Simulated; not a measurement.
# Cl6Cu6Cs2SnSe4Hg, r2SCAN: a self-consistent calculation at fixed positions

Program: an electronic-structure code (development build), plane waves with its own PAW datasets. The cell is a stack of two films. It was generated, and needn't be a real material.

## Input

Lengths are in Å, energies in eV and positions fractional. Keys for the starting density, mixing and convergence are left out.

```yaml
crystal:
  lattice:
    - [7.15407, -0.065048, 0.032297]
    - [-1.840568, -7.008303, -0.006197]
    - [0.047646, -0.00367, 10.839179]
  atoms:
    - { symbol: Cl, position: [0.083259, 0.550646, 0.216643] }
    - { symbol: Cl, position: [0.435411, 0.318194, 0.495977] }
    - { symbol: Cl, position: [0.878467, 0.749811, 0.494671] }
    - { symbol: Cl, position: [0.637654, 0.105945, 0.216164] }
    - { symbol: Cu, position: [0.09477, 0.769285, 0.356684] }
    - { symbol: Cu, position: [0.431907, 0.101772, 0.074115] }
    - { symbol: Cu, position: [0.426969, 0.101721, 0.353544] }
    - { symbol: Cu, position: [0.098366, 0.775777, 0.072322] }
    - { symbol: Cs, position: [0.574459, 0.614304, 0.210512] }
    - { symbol: Cs, position: [0.941775, 0.252199, 0.496034] }
    - { symbol: Cl, position: [0.14265, 0.057944, 0.210778] }
    - { symbol: Cl, position: [0.386913, 0.81402, 0.49522] }
    - { symbol: Sn, position: [0.651981, 0.410317, 0.693589] }
    - { symbol: Se, position: [0.019203, 0.056982, 0.868494] }
    - { symbol: Se, position: [0.547488, 0.031951, 0.691934] }
    - { symbol: Se, position: [0.518992, 0.548926, 0.861008] }
    - { symbol: Se, position: [0.033756, 0.512383, 0.686574] }
    - { symbol: Cu, position: [0.659868, 0.913798, 0.866839] }
    - { symbol: Cu, position: [0.151573, 0.411943, 0.867013] }
    - { symbol: Hg, position: [0.147842, 0.911327, 0.694134] }
kpoints:
  mp_grid: { grid: [3, 3, 2], shift: [0.5, 0.5, 0.0] }
magnetization:
  spin_polarized: false
scf:
  occupations: { method: cold, width: 0.0544 }
  lower_state_search: "off"
hamiltonian:
  pseudopotentials: { kind: paw }
  xc: r2scan
basis:
  ecutwfc: 500
```

## Result

- Free energy: -99447.8056 eV per cell, -4972.3903 eV per atom (its zero depends on the PAW datasets)
- Energy extrapolated to zero smearing: -99447.8056 eV per cell
- Valence electrons: 272
- k-points at the start of the run: 10
- Spin: not polarised

Electrons near each atom are the smooth valence density's integral over a sphere (radii in Å: Cl 1.28, Cu 1.40, Cs 1.40, Sn 1.40, Se 1.40, Hg 1.40). The spheres may overlap, only waves up to 11 Å⁻¹ are summed, and the values aren't ionic charges.

| Atom | Electrons |
|---|---|
| Cl 1 | 6.31 |
| Cl 2 | 6.29 |
| Cl 3 | 6.32 |
| Cl 4 | 6.40 |
| Cu 5 | 18.73 |
| Cu 6 | 18.32 |
| Cu 7 | 18.74 |
| Cu 8 | 18.20 |
| Cs 9 | 6.68 |
| Cs 10 | 6.76 |
| Cl 11 | 6.24 |
| Cl 12 | 6.23 |
| Sn 13 | 12.22 |
| Se 14 | 15.04 |
| Se 15 | 15.05 |
| Se 16 | 15.13 |
| Se 17 | 15.13 |
| Cu 18 | 18.38 |
| Cu 19 | 18.35 |
| Hg 20 | 18.52 |

Long-wave Fourier components of the smooth valence density, as its integral over the cell times exp(-iG·r), in electrons:

| h k l | d, Å | Re | Im |
|---|---|---|---|
| 0 0 1 | 10.839 | 11.3 | 36.1 |
| 0 1 0 | 7.025 | 37.7 | 14.2 |
| 1 0 0 | 6.936 | 1.62 | -38.2 |
| 0 1 1 | 5.896 | 12.7 | -14.9 |
| 0 1 -1 | 5.893 | -3.24 | 17.1 |
| 1 0 1 | 5.865 | -21.5 | 2.74 |
| 1 0 -1 | 5.819 | 16.8 | -10.1 |
| 1 -1 0 | 5.681 | -31.5 | -45.1 |
| 0 0 2 | 5.419 | -34.2 | 21.8 |
| 1 -1 1 | 5.046 | -22.1 | 41.7 |
| 1 -1 -1 | 5.018 | 64.4 | 11.1 |
| 1 1 0 | 4.423 | -16.5 | 31.9 |
| 0 1 2 | 4.292 | 2.30 | 1.82 |
| 0 1 -2 | 4.290 | 2.59 | 2.25 |

This state isn't known to be the ground state.
